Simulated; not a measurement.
# Fe2Rb2S4, r2SCAN: a self-consistent calculation at fixed positions

Program: an electronic-structure code (development build), plane waves with its own PAW datasets. The cell matches entry 1008342 of the Crystallography Open Database, at 0.964 times its volume per atom.

## Input

Lengths are in Å, energies in eV and positions fractional. Keys for the starting density, mixing and convergence are left out.

```yaml
crystal:
  lattice:
    - [3.55036295, 5.73816484, 0.0]
    - [3.55036295, -5.73816484, 0.0]
    - [2.02834423, 0.0, -4.97032046]
  atoms:
    - { symbol: Fe, position: [0.0, 0.0, 0.75], spin: 4.0 }
    - { symbol: Fe, position: [0.0, 0.0, 0.25], spin: -4.0 }
    - { symbol: Rb, position: [0.354, 0.646, 0.75] }
    - { symbol: Rb, position: [0.646, 0.354, 0.25] }
    - { symbol: S, position: [0.299, 0.079, 0.93] }
    - { symbol: S, position: [0.921, 0.701, 0.57] }
    - { symbol: S, position: [0.701, 0.921, 0.07] }
    - { symbol: S, position: [0.079, 0.299, 0.43] }
kpoints:
  mp_grid: { grid: [3, 3, 4], shift: [0.0, 0.0, 0.0] }
magnetization:
  spin_polarized: true
scf:
  occupations: { method: methfessel_paxton, width: 0.2073 }
hamiltonian:
  pseudopotentials: { kind: paw }
  xc: r2scan
basis:
  ecutwfc: 500
```

## Result

- Free energy: -19159.1547 eV per cell, -2394.8943 eV per atom (its zero depends on the PAW datasets)
- Energy extrapolated to zero smearing: -19159.1547 eV per cell
- Valence electrons: 74
- k-points at the start of the run: 14
- Spin: collinear
- Total spin moment of the cell: about 0.0 μB

Electrons near each atom are the smooth valence density's integral over a sphere (radii in Å: Fe 1.40, Rb 1.40, S 1.32). The spheres may overlap, only waves up to 11 Å⁻¹ are summed, and the values aren't ionic charges. The spin moments are the program's own, from other spheres that don't overlap.

| Atom | Electrons | Spin moment, μB |
|---|---|---|
| Fe 1 | 15.94 | 3.15 |
| Fe 2 | 15.94 | -3.15 |
| Rb 3 | 7.47 | 0.00 |
| Rb 4 | 7.47 | 0.00 |
| S 5 | 5.45 | -0.03 |
| S 6 | 5.45 | -0.03 |
| S 7 | 5.45 | 0.03 |
| S 8 | 5.45 | 0.03 |

Long-wave Fourier components of the smooth valence density, as its integral over the cell times exp(-iG·r), in electrons:

| h k l | d, Å | Re | Im |
|---|---|---|---|
| 1 -1 0 | 5.738 | 28.6 | 0.00 |
| 0 1 0 | 5.705 | 25.7 | 0.00 |
| 1 0 0 | 5.705 | 25.7 | 0.00 |
| 0 1 1 | 4.561 | -2.22 | 0.00 |
| 1 0 1 | 4.561 | 2.22 | 0.00 |
| 1 -1 1 | 3.757 | -4.17 | 0.00 |
| 1 -1 -1 | 3.757 | 4.17 | 0.00 |
| 1 -2 0 | 3.306 | 30.1 | 0.00 |
| 2 -1 0 | 3.306 | 30.1 | 0.00 |
| 1 1 0 | 3.287 | 24.3 | 0.00 |
| 0 1 -1 | 3.256 | 15.0 | 0.00 |
| 1 0 -1 | 3.256 | -15.0 | 0.00 |
| 1 -2 -1 | 3.031 | 3.26 | 0.00 |
| 2 -1 1 | 3.031 | -3.26 | 0.00 |

This state isn't known to be the ground state.
